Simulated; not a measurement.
# Sn2As4Zn2, PBE: a self-consistent calculation at fixed positions

Program: an electronic-structure code (development build), plane waves with its own PAW datasets. The cell is strained, with displaced atoms. It was generated, and needn't be a real material.

## Input

Lengths are in Å, energies in eV and positions fractional. Keys for the starting density, mixing and convergence are left out.

```yaml
crystal:
  lattice:
    - [0.017254, 5.828455, -0.101125]
    - [5.882449, 0.017254, 0.11429]
    - [2.835561, 3.02398, -5.773233]
  atoms:
    - { symbol: Sn, position: [0.506984, 0.491361, 0.994324] }
    - { symbol: Sn, position: [0.257142, 0.754996, 0.484729] }
    - { symbol: As, position: [0.361252, 0.362367, 0.760475] }
    - { symbol: As, position: [0.63814, 0.143189, 0.228251] }
    - { symbol: As, position: [0.859442, 0.886831, 0.756636] }
    - { symbol: As, position: [0.11095, 0.622036, 0.237001] }
    - { symbol: Zn, position: [0.980696, 0.977943, 0.010394] }
    - { symbol: Zn, position: [0.735708, 0.249403, 0.510747] }
kpoints:
  mp_grid: { grid: [4, 4, 3], shift: [0.5, 0.5, 0.0] }
magnetization:
  spin_polarized: false
scf:
  occupations: { method: cold, width: 0.1035 }
  lower_state_search: "off"
hamiltonian:
  pseudopotentials: { kind: paw }
  xc: pbe
basis:
  ecutwfc: 420
```

## Result

- Free energy: -38111.9525 eV per cell, -4763.9941 eV per atom (its zero depends on the PAW datasets)
- Energy extrapolated to zero smearing: -38111.9525 eV per cell
- Valence electrons: 112
- k-points at the start of the run: 24
- Spin: not polarised

Electrons near each atom are the smooth valence density's integral over a sphere (radii in Å: Sn 1.40, As 1.40, Zn 1.40). The spheres may overlap, only waves up to 11 Å⁻¹ are summed, and the values aren't ionic charges.

| Atom | Electrons |
|---|---|
| Sn 1 | 12.50 |
| Sn 2 | 12.32 |
| As 3 | 14.21 |
| As 4 | 14.26 |
| As 5 | 14.20 |
| As 6 | 14.21 |
| Zn 7 | 11.40 |
| Zn 8 | 11.31 |

Long-wave Fourier components of the smooth valence density, as its integral over the cell times exp(-iG·r), in electrons:

| h k l | d, Å | Re | Im |
|---|---|---|---|
| 0 0 1 | 5.774 | 4.35 | -0.53 |
| 0 1 0 | 5.324 | -0.42 | -0.88 |
| 1 0 1 | 5.276 | -0.36 | 0.23 |
| 0 1 1 | 5.158 | 1.07 | 0.73 |
| 1 0 0 | 5.130 | -0.87 | 2.56 |
| 1 1 1 | 4.152 | -0.36 | 2.44 |
| 1 -1 0 | 4.124 | -0.17 | -0.94 |
| 1 -1 1 | 3.442 | 31.8 | 43.2 |
| 1 1 0 | 3.376 | 34.3 | 45.5 |
| 1 1 2 | 3.367 | 39.0 | -40.3 |
| 0 1 -1 | 3.280 | -1.83 | -1.20 |
| 1 -1 -1 | 3.276 | 36.6 | -42.6 |
| 1 0 2 | 3.264 | 1.92 | -1.07 |
| 0 1 2 | 3.164 | -2.77 | -0.20 |

This state isn't known to be the ground state.
